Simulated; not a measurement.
# K4P4Ca2In2, a composed functional: a self-consistent calculation at fixed positions

Program: an electronic-structure code (development build), plane waves with its own PAW datasets. The cell is a known structure type with other elements put in, at an estimated volume. It was generated, and needn't be a real material.

## Input

Lengths are in Å, energies in eV and positions fractional. Keys for the starting density, mixing and convergence are left out.

```yaml
crystal:
  lattice:
    - [0.0, 0.0, 6.772394]
    - [6.794468, 0.0, 0.0]
    - [3.397234, 7.611113, -3.386197]
  atoms:
    - { symbol: K, position: [0.82266, 0.41528, 0.64532] }
    - { symbol: K, position: [0.17734, 0.58472, 0.35468] }
    - { symbol: K, position: [0.67734, 0.0606, 0.35468] }
    - { symbol: K, position: [0.32266, 0.9394, 0.64532] }
    - { symbol: P, position: [0.59868, 0.6155, 0.19736] }
    - { symbol: P, position: [0.40132, 0.3845, 0.80264] }
    - { symbol: P, position: [0.90132, 0.81286, 0.80264] }
    - { symbol: P, position: [0.09868, 0.18714, 0.19736] }
    - { symbol: Ca, position: [0.25, 0.0, 0.0] }
    - { symbol: Ca, position: [0.75, 0.0, 0.0] }
    - { symbol: In, position: [0.75, 0.5, 0.0] }
    - { symbol: In, position: [0.25, 0.5, 0.0] }
kpoints:
  mp_grid: { grid: [3, 3, 3], shift: [0.0, 0.0, 0.5] }
magnetization:
  spin_polarized: false
scf:
  occupations: { method: fermi_dirac }
  lower_state_search: "off"
hamiltonian:
  pseudopotentials: { kind: paw }
  xc: { exchange: pbe, correlation: lda }
basis:
  ecutwfc: 420
```

## Result

- Free energy: -24307.3702 eV per cell, -2025.6142 eV per atom (its zero depends on the PAW datasets)
- Energy extrapolated to zero smearing: -24307.3013 eV per cell
- Valence electrons: 102
- k-points at the start of the run: 8
- Spin: not polarised

Electrons near each atom are the smooth valence density's integral over a sphere (radii in Å: K 1.40, P 1.39, Ca 1.40, In 1.40). The spheres may overlap, only waves up to 11 Å⁻¹ are summed, and the values aren't ionic charges.

| Atom | Electrons |
|---|---|
| K 1 | 7.85 |
| K 2 | 7.85 |
| K 3 | 7.85 |
| K 4 | 7.85 |
| P 5 | 4.44 |
| P 6 | 4.44 |
| P 7 | 4.44 |
| P 8 | 4.44 |
| Ca 9 | 8.52 |
| Ca 10 | 8.52 |
| In 11 | 11.55 |
| In 12 | 11.55 |

Long-wave Fourier components of the smooth valence density, as its integral over the cell times exp(-iG·r), in electrons:

| h k l | d, Å | Re | Im |
|---|---|---|---|
| 0 0 1 | 7.611 | 27.5 | 0.00 |
| 0 1 0 | 6.205 | -7.62 | 0.00 |
| 0 1 1 | 6.205 | -7.62 | 0.00 |
| 0 1 2 | 4.066 | -5.84 | 0.00 |
| 0 1 -1 | 4.066 | -5.84 | 0.00 |
| 1 1 1 | 4.058 | 8.30 | 0.00 |
| 1 1 -1 | 4.058 | -8.30 | 0.00 |
| 1 -1 0 | 4.058 | -8.30 | 0.00 |
| 1 -1 -2 | 4.058 | 8.30 | 0.00 |
| 0 0 2 | 3.806 | 16.2 | 0.00 |
| 0 2 1 | 3.397 | -1.64 | 0.00 |
| 2 0 -1 | 3.386 | 2.69 | 0.00 |
| 0 2 0 | 3.102 | 37.4 | 0.00 |
| 0 2 2 | 3.102 | 37.4 | 0.00 |

This state isn't known to be the ground state.
